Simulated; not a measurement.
# Y3Rh3Tm3, PBE +U: a self-consistent calculation at fixed positions

Program: an electronic-structure code (development build), plane waves with its own PAW datasets. The cell is a known structure type with other elements put in, at an estimated volume. It was generated, and needn't be a real material.

## Input

Lengths are in Å, energies in eV and positions fractional. Keys for the starting density, mixing and convergence are left out.

```yaml
crystal:
  lattice:
    - [3.82743568, 6.62930901, 0.0]
    - [-3.82743568, 6.62930901, 0.0]
    - [0.0, 0.0, 3.7477079]
  atoms:
    - { symbol: "Y", position: [0.7349, 0.2651, 0.5] }
    - { symbol: "Y", position: [0.2651, 0.0, 0.5] }
    - { symbol: "Y", position: [0.0, 0.7349, 0.5] }
    - { symbol: Rh, position: [0.3333, 0.3334, 0.5] }
    - { symbol: Rh, position: [0.6667, 0.6666, 0.5] }
    - { symbol: Tm, position: [0.40225, 0.59775, 0.0] }
    - { symbol: Tm, position: [0.59775, 0.0, 0.0] }
    - { symbol: Tm, position: [0.0, 0.40225, 0.0] }
    - { symbol: Rh, position: [0.0, 0.0, 0.0] }
kpoints:
  mp_grid: { grid: [3, 3, 5], shift: [0.0, 0.0, 0.5] }
magnetization:
  spin_polarized: true
scf:
  occupations: { method: fermi_dirac }
hamiltonian:
  pseudopotentials: { kind: paw }
  xc: pbe
  hubbard:
    projectors: all-electron-ortho-atomic
    sites: [{ species: Tm, l: f, u_eff: 3.11 }]
basis:
  ecutwfc: 420
```

## Result

- Free energy: -69491.7655 eV per cell, -7721.3073 eV per atom (its zero depends on the PAW datasets)
- Energy extrapolated to zero smearing: -69491.6312 eV per cell
- Valence electrons: 153
- k-points at the start of the run: 12
- Spin: collinear
- Total spin moment of the cell: about 3.5 μB

Electrons near each atom are the smooth valence density's integral over a sphere (radii in Å: Y 1.40, Rh 1.40, Tm 1.40). The spheres may overlap, only waves up to 11 Å⁻¹ are summed, and the values aren't ionic charges. The spin moments are the program's own, from other spheres that don't overlap.

| Atom | Electrons | Spin moment, μB |
|---|---|---|
| Y 1 | 9.17 | -0.01 |
| Y 2 | 9.17 | -0.01 |
| Y 3 | 9.17 | -0.01 |
| Rh 4 | 16.34 | 0.00 |
| Rh 5 | 16.34 | 0.00 |
| Tm 6 | 21.05 | 1.19 |
| Tm 7 | 21.05 | 1.19 |
| Tm 8 | 21.05 | 1.19 |
| Rh 9 | 16.54 | -0.01 |

Long-wave Fourier components of the smooth valence density, as its integral over the cell times exp(-iG·r), in electrons:

| h k l | d, Å | Re | Im |
|---|---|---|---|
| 0 1 0 | 6.629 | -5.84 | 0.00 |
| 1 0 0 | 6.629 | -5.83 | 0.00 |
| 1 1 0 | 6.629 | -5.83 | 0.00 |
| 1 -1 0 | 3.827 | 7.32 | 22.8 |
| 1 2 0 | 3.827 | 7.32 | 22.8 |
| 2 1 0 | 3.827 | 7.32 | -22.8 |
| 0 0 1 | 3.748 | 20.7 | 0.00 |
| 0 2 0 | 3.315 | 22.2 | 0.00 |
| 2 0 0 | 3.315 | 22.2 | 0.00 |
| 2 2 0 | 3.315 | 22.2 | 0.00 |
| 0 1 1 | 3.263 | 7.83 | 0.00 |
| 0 1 -1 | 3.263 | 7.83 | 0.00 |
| 1 0 1 | 3.263 | 7.82 | 0.00 |
| 1 0 -1 | 3.263 | 7.82 | 0.00 |

This state isn't known to be the ground state. An open f shell has many self-consistent states, and a run often ends in a higher one.
